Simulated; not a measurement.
# Mn2Rh2, PBE: a self-consistent calculation at fixed positions

Program: an electronic-structure code (development build), plane waves with its own PAW datasets. The cell is a known structure type with other elements put in, at an estimated volume, with no exact symmetry. It was generated, and needn't be a real material.

## Input

Lengths are in Å, energies in eV and positions fractional. Keys for the starting density, mixing and convergence are left out.

```yaml
crystal:
  lattice:
    - [4.071995, -0.008766, -0.004545]
    - [-0.008766, 4.033223, 0.014707]
    - [-0.004117, 0.013323, 3.664893]
  atoms:
    - { symbol: Mn, position: [0.428349, 0.442466, 0.926276], spin: 4.0, spin_axis: [0.0, 0.0, 1.0] }
    - { symbol: Rh, position: [0.004488, 0.4502, 0.51783] }
    - { symbol: Rh, position: [0.5336, 0.974843, 0.499124] }
    - { symbol: Mn, position: [0.988113, 0.967707, 0.07333], spin: 4.0, spin_axis: [1.0, 0.0, 0.0] }
kpoints:
  mp_grid: { grid: [5, 5, 5], shift: [0.5, 0.5, 0.0] }
magnetization:
  noncollinear: true
  spin_orbit: false
scf:
  occupations: { method: fermi_dirac, width: 0.053 }
hamiltonian:
  pseudopotentials: { kind: paw }
  xc: pbe
basis:
  ecutwfc: 420
```

## Result

The moments were held by a constraint that the input above leaves out: spin_locking {"lock_directions": true}.

- Free energy: -20603.0765 eV per cell, -5150.7691 eV per atom (its zero depends on the PAW datasets)
- Energy extrapolated to zero smearing: -20603.0499 eV per cell
- Valence electrons: 64
- k-points at the start of the run: 63
- Spin: spinor wavefunctions
- Total spin moment of the cell: about (3.6, 0.0, 3.4) μB

Electrons near each atom are the smooth valence density's integral over a sphere (radii in Å: Mn 1.40, Rh 1.40). The spheres may overlap, only waves up to 11 Å⁻¹ are summed, and the values aren't ionic charges. The spin moments are the program's own, under a smooth weight round each atom that overlaps its neighbours', so an atom can show some of a neighbour's spin and they needn't add up to the total.

| Atom | Electrons | Spin moment (x, y, z), μB |
|---|---|---|
| Mn 1 | 14.51 | 0.00, 0.00, 3.07 |
| Rh 2 | 16.35 | 0.06, 0.00, 0.06 |
| Rh 3 | 16.29 | 0.06, 0.00, 0.05 |
| Mn 4 | 14.41 | 3.19, 0.00, 0.01 |

Long-wave Fourier components of the smooth valence density, as its integral over the cell times exp(-iG·r), in electrons:

| h k l | d, Å | Re | Im |
|---|---|---|---|
| 1 0 0 | 4.072 | 1.45 | -1.99 |
| 0 1 0 | 4.033 | 1.01 | -3.80 |
| 0 0 1 | 3.665 | -4.01 | 1.35 |
| 1 -1 0 | 2.872 | 0.72 | 6.81 |
| 1 1 0 | 2.859 | -3.54 | 7.75 |
| 1 0 -1 | 2.727 | -1.56 | 2.19 |
| 0 1 1 | 2.722 | 2.75 | -9.30 |
| 1 0 1 | 2.721 | 2.96 | -12.0 |
| 0 1 -1 | 2.703 | -2.76 | 9.50 |
| 1 -1 -1 | 2.268 | 30.8 | -5.03 |
| 1 1 1 | 2.258 | 26.3 | 7.43 |
| 1 -1 1 | 2.253 | 28.5 | -6.50 |
| 1 1 -1 | 2.250 | 29.1 | 11.0 |
| 2 0 0 | 2.036 | 25.3 | 3.90 |
